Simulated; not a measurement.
# Au6Cd9, PBE: a self-consistent calculation at fixed positions

Program: an electronic-structure code (development build), plane waves with its own PAW datasets. The cell is a crystal's, with a point defect. It was generated, and needn't be a real material.

## Input

Lengths are in Å, energies in eV and positions fractional. Keys for the starting density, mixing and convergence are left out.

```yaml
crystal:
  lattice:
    - [-0.080999, -0.03261, 5.466926]
    - [5.604181, -5.340441, 2.684966]
    - [5.442411, 5.097673, -2.847327]
  atoms:
    - { symbol: Au, position: [0.67194, 0.491794, 0.832551] }
    - { symbol: Au, position: [0.182707, 0.16817, 0.499714] }
    - { symbol: Au, position: [0.347298, 0.494793, 0.168883] }
    - { symbol: Au, position: [0.835633, 0.826559, 0.498751] }
    - { symbol: Au, position: [0.251377, 0.992597, 0.995056] }
    - { symbol: Au, position: [0.741428, 0.992535, 0.002627] }
    - { symbol: Cd, position: [0.07901, 0.692066, 0.860217] }
    - { symbol: Cd, position: [0.777457, 0.146236, 0.706275] }
    - { symbol: Cd, position: [0.931776, 0.298444, 0.148034] }
    - { symbol: Cd, position: [0.274907, 0.315487, 0.867131] }
    - { symbol: Cd, position: [0.418816, 0.850436, 0.696099] }
    - { symbol: Cd, position: [0.723245, 0.709298, 0.159769] }
    - { symbol: Cd, position: [0.564391, 0.142635, 0.290697] }
    - { symbol: Cd, position: [0.752817, 0.501256, 0.500112] }
    - { symbol: Cd, position: [0.270435, 0.490407, 0.49856] }
kpoints:
  mp_grid: { grid: [4, 3, 3], shift: [0.0, 0.5, 0.0] }
magnetization:
  spin_polarized: false
scf:
  occupations: { method: fermi_dirac }
  lower_state_search: "off"
hamiltonian:
  pseudopotentials: { kind: paw }
  xc: pbe
basis:
  ecutwfc: 420
```

## Result

- Free energy: -153187.5375 eV per cell, -10212.5025 eV per atom (its zero depends on the PAW datasets)
- Energy extrapolated to zero smearing: -153187.4596 eV per cell
- Valence electrons: 294
- k-points at the start of the run: 19
- Spin: not polarised

Electrons near each atom are the smooth valence density's integral over a sphere (radii in Å: Au 1.40, Cd 1.40). The spheres may overlap, only waves up to 11 Å⁻¹ are summed, and the values aren't ionic charges.

| Atom | Electrons |
|---|---|
| Au 1 | 17.86 |
| Au 2 | 17.80 |
| Au 3 | 17.88 |
| Au 4 | 17.81 |
| Au 5 | 17.92 |
| Au 6 | 17.91 |
| Cd 7 | 18.76 |
| Cd 8 | 18.73 |
| Cd 9 | 18.75 |
| Cd 10 | 18.74 |
| Cd 11 | 18.70 |
| Cd 12 | 18.73 |
| Cd 13 | 18.74 |
| Cd 14 | 18.83 |
| Cd 15 | 18.84 |

Long-wave Fourier components of the smooth valence density, as its integral over the cell times exp(-iG·r), in electrons:

| h k l | d, Å | Re | Im |
|---|---|---|---|
| 0 1 0 | 7.745 | -10.9 | -14.2 |
| 0 0 1 | 7.401 | 9.47 | 14.7 |
| 0 1 1 | 5.517 | 0.06 | 10.5 |
| 0 1 -1 | 5.199 | 24.8 | -4.81 |
| 1 0 -1 | 4.957 | -12.1 | -10.3 |
| 1 1 -1 | 4.864 | -2.64 | -17.5 |
| 1 1 0 | 4.840 | -17.9 | 9.70 |
| 1 0 0 | 4.811 | -7.32 | 14.2 |
| 0 2 0 | 3.873 | 11.1 | -6.81 |
| 1 -1 -1 | 3.714 | -18.9 | 15.4 |
| 0 0 2 | 3.700 | 17.9 | -7.17 |
| 1 0 -2 | 3.658 | 9.20 | -19.4 |
| 1 2 0 | 3.639 | -16.1 | -8.35 |
| 1 -1 0 | 3.603 | 13.6 | 10.3 |

This state isn't known to be the ground state.
